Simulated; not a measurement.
# MgO6N3, r2SCAN: a self-consistent calculation at fixed positions

Program: an electronic-structure code (development build), plane waves with its own PAW datasets. The cell is a known structure type with other elements put in, then strained and with its atoms displaced. It was generated, and needn't be a real material.

## Input

Lengths are in Å, energies in eV and positions fractional. Keys for the starting density, mixing and convergence are left out.

```yaml
crystal:
  lattice:
    - [4.926119, 2.816121, 1.282296]
    - [-4.972235, 2.909504, 1.25195]
    - [0.057815, -5.690405, 1.188006]
  atoms:
    - { symbol: Mg, position: [0.258171, 0.258168, 0.265553] }
    - { symbol: O, position: [0.590535, 0.181913, 0.181027] }
    - { symbol: O, position: [0.188319, 0.572766, 0.184305] }
    - { symbol: O, position: [0.141467, 0.1358, 0.536233] }
    - { symbol: O, position: [0.590932, 0.835429, 0.848245] }
    - { symbol: O, position: [0.855798, 0.614567, 0.854434] }
    - { symbol: O, position: [0.855335, 0.867713, 0.609932] }
    - { symbol: "N", position: [0.426842, 0.890288, 0.896255] }
    - { symbol: "N", position: [0.861887, 0.401674, 0.859967] }
    - { symbol: "N", position: [0.877617, 0.880975, 0.428038] }
kpoints:
  mp_grid: { grid: [5, 5, 5], shift: [0.0, 0.0, 0.5] }
magnetization:
  spin_polarized: false
scf:
  occupations: { method: fermi_dirac }
  lower_state_search: "off"
hamiltonian:
  pseudopotentials: { kind: paw }
  xc: r2scan
basis:
  ecutwfc: 500
```

## Result

- Free energy: -6480.6753 eV per cell, -648.0675 eV per atom (its zero depends on the PAW datasets)
- Energy extrapolated to zero smearing: -6480.6176 eV per cell
- Valence electrons: 61
- k-points at the start of the run: 63
- Spin: not polarised

Electrons near each atom are the smooth valence density's integral over a sphere (radii in Å: Mg 1.40, O 0.95, N 1.02). The spheres may overlap, only waves up to 11 Å⁻¹ are summed, and the values aren't ionic charges.

| Atom | Electrons |
|---|---|
| Mg 1 | 8.91 |
| O 2 | 6.18 |
| O 3 | 5.78 |
| O 4 | 6.13 |
| O 5 | 6.07 |
| O 6 | 5.93 |
| O 7 | 6.22 |
| N 8 | 6.49 |
| N 9 | 5.55 |
| N 10 | 6.70 |

Long-wave Fourier components of the smooth valence density, as its integral over the cell times exp(-iG·r), in electrons:

| h k l | d, Å | Re | Im |
|---|---|---|---|
| 0 1 -1 | 4.981 | 6.87 | 0.51 |
| 1 -1 0 | 4.948 | 7.03 | 0.92 |
| 1 0 -1 | 4.900 | 6.51 | 0.12 |
| 1 0 0 | 3.428 | 3.67 | 0.53 |
| 0 1 0 | 3.423 | 4.65 | 0.05 |
| 0 0 1 | 3.389 | 2.23 | -1.07 |
| 1 -2 1 | 2.879 | -7.07 | 1.54 |
| 1 1 -2 | 2.850 | -6.74 | 2.94 |
| 1 1 -1 | 2.834 | -17.1 | -2.24 |
| 2 -1 -1 | 2.832 | -4.32 | -1.34 |
| 1 -1 1 | 2.814 | -16.2 | -2.29 |
| 1 -1 -1 | 2.779 | -16.8 | 2.23 |
| 0 2 -2 | 2.490 | 15.4 | 2.54 |
| 2 -2 0 | 2.474 | 15.7 | 0.10 |

This state isn't known to be the ground state.
